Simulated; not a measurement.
# FeSnAg2S4, PBE: a self-consistent calculation at fixed positions

Program: an electronic-structure code (development build), plane waves with its own PAW datasets. The cell matches entry 1008963 of the Crystallography Open Database, at 0.998 times its volume per atom.

## Input

Lengths are in Å, energies in eV and positions fractional. Keys for the starting density, mixing and convergence are left out.

```yaml
crystal:
  lattice:
    - [0.0, 5.73564, 0.0]
    - [5.73564, 0.0, 0.0]
    - [2.86782, 2.86782, -5.475837]
  atoms:
    - { symbol: Fe, position: [0.0, 0.0, 0.0] }
    - { symbol: Sn, position: [0.5, 0.5, 0.0] }
    - { symbol: Ag, position: [0.25, 0.75, 0.5] }
    - { symbol: Ag, position: [0.75, 0.25, 0.5] }
    - { symbol: S, position: [0.377, 0.377, 0.736] }
    - { symbol: S, position: [0.623, 0.113, 0.264] }
    - { symbol: S, position: [0.887, 0.887, 0.736] }
    - { symbol: S, position: [0.113, 0.623, 0.264] }
kpoints:
  mp_grid: { grid: [4, 4, 4], shift: [0.0, 0.0, 0.0] }
magnetization:
  spin_polarized: false
scf:
  occupations: { method: fermi_dirac }
  lower_state_search: "off"
hamiltonian:
  pseudopotentials: { kind: paw }
  xc: pbe
basis:
  ecutwfc: 420
```

## Result

- Free energy: -29293.7843 eV per cell, -3661.7230 eV per atom (its zero depends on the PAW datasets)
- Energy extrapolated to zero smearing: -29293.6173 eV per cell
- Valence electrons: 92
- k-points at the start of the run: 13
- Spin: not polarised

Electrons near each atom are the smooth valence density's integral over a sphere (radii in Å: Fe 1.40, Sn 1.40, Ag 1.40, S 1.32). The spheres may overlap, only waves up to 11 Å⁻¹ are summed, and the values aren't ionic charges.

| Atom | Electrons |
|---|---|
| Fe 1 | 15.25 |
| Sn 2 | 12.21 |
| Ag 3 | 18.27 |
| Ag 4 | 18.27 |
| S 5 | 5.39 |
| S 6 | 5.39 |
| S 7 | 5.39 |
| S 8 | 5.39 |

Long-wave Fourier components of the smooth valence density, as its integral over the cell times exp(-iG·r), in electrons:

| h k l | d, Å | Re | Im |
|---|---|---|---|
| 0 0 1 | 5.476 | -9.12 | 0.00 |
| 0 1 0 | 5.081 | 3.27 | 0.00 |
| 0 1 1 | 5.081 | 3.27 | 0.00 |
| 1 0 0 | 5.081 | 3.27 | 0.00 |
| 1 0 1 | 5.081 | 3.27 | 0.00 |
| 1 1 1 | 4.056 | -6.99 | 0.00 |
| 1 -1 0 | 4.056 | -6.99 | 0.00 |
| 1 1 0 | 3.259 | 47.2 | 11.9 |
| 1 1 2 | 3.259 | 47.2 | -11.9 |
| 1 -1 1 | 3.259 | 47.2 | 11.9 |
| 1 -1 -1 | 3.259 | 47.2 | -11.9 |
| 0 1 2 | 3.080 | 3.05 | 0.00 |
| 0 1 -1 | 3.080 | 3.05 | 0.00 |
| 1 0 2 | 3.080 | 3.05 | 0.00 |

This state isn't known to be the ground state.
